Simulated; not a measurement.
# Gd2O2, ωPBEh: a self-consistent calculation at fixed positions

Program: an electronic-structure code (development build), plane waves with its own PAW datasets. The cell is strained, with displaced atoms. It was generated, and needn't be a real material.

## Input

Lengths are in Å, energies in eV and positions fractional. Keys for the starting density, mixing and convergence are left out.

```yaml
crystal:
  lattice:
    - [-2.611684, 5.226898, 2.617054]
    - [2.621508, 0.002869, 2.62114]
    - [2.623492, 2.618911, 0.000884]
  atoms:
    - { symbol: Gd, position: [0.964477, 0.02049, 0.083037], spin: 7.0 }
    - { symbol: Gd, position: [0.481985, 0.470612, 0.063557], spin: -7.0 }
    - { symbol: O, position: [0.080671, 0.42743, 0.25539] }
    - { symbol: O, position: [0.640253, 0.90341, 0.218415] }
kpoints:
  mp_grid: { grid: [3, 6, 6], shift: [0, 0, 0] }
magnetization:
  spin_polarized: true
scf:
  occupations: { method: fermi_dirac, width: 0.0122 }
hamiltonian:
  pseudopotentials: { kind: paw }
  xc: wpbeh
basis:
  ecutwfc: 420
```

## Result

- Free energy: -19796.3303 eV per cell, -4949.0826 eV per atom (its zero depends on the PAW datasets)
- Energy extrapolated to zero smearing: -19796.3303 eV per cell
- Valence electrons: 48
- k-points at the start of the run: 56
- Spin: collinear
- Total spin moment of the cell: about -1.7 μB

Electrons near each atom are the smooth valence density's integral over a sphere (radii in Å: Gd 1.40, O 0.95). The spheres may overlap, only waves up to 11 Å⁻¹ are summed, and the values aren't ionic charges. The spin moments are the program's own, from other spheres that don't overlap.

| Atom | Electrons | Spin moment, μB |
|---|---|---|
| Gd 1 | 16.15 | 6.61 |
| Gd 2 | 15.76 | -7.00 |
| O 3 | 5.77 | -0.09 |
| O 4 | 5.84 | -0.03 |

Long-wave Fourier components of the smooth valence density, as its integral over the cell times exp(-iG·r), in electrons:

| h k l | d, Å | Re | Im |
|---|---|---|---|
| 1 0 0 | 6.038 | 1.12 | 3.28 |
| 0 1 1 | 3.163 | -0.45 | -3.22 |
| 0 1 0 | 3.160 | -0.22 | -2.81 |
| 1 0 1 | 3.158 | 0.57 | -0.58 |
| 1 1 1 | 3.027 | 20.8 | 3.63 |
| 0 0 1 | 3.025 | 19.6 | -18.2 |
| 1 -1 0 | 3.022 | 17.4 | 11.1 |
| 2 0 0 | 3.019 | 21.2 | -1.41 |
| 1 -1 -1 | 2.620 | 7.04 | 7.99 |
| 1 1 0 | 2.620 | 9.68 | 4.92 |
| 2 0 1 | 2.615 | 10.4 | -4.43 |
| 1 0 -1 | 2.404 | -2.71 | 3.21 |
| 2 1 1 | 2.403 | -1.18 | -0.80 |
| 2 -1 0 | 2.400 | -4.44 | 5.35 |

A later search on this cell and these settings reached a state 18 meV per atom lower, so the state above isn't the ground state.
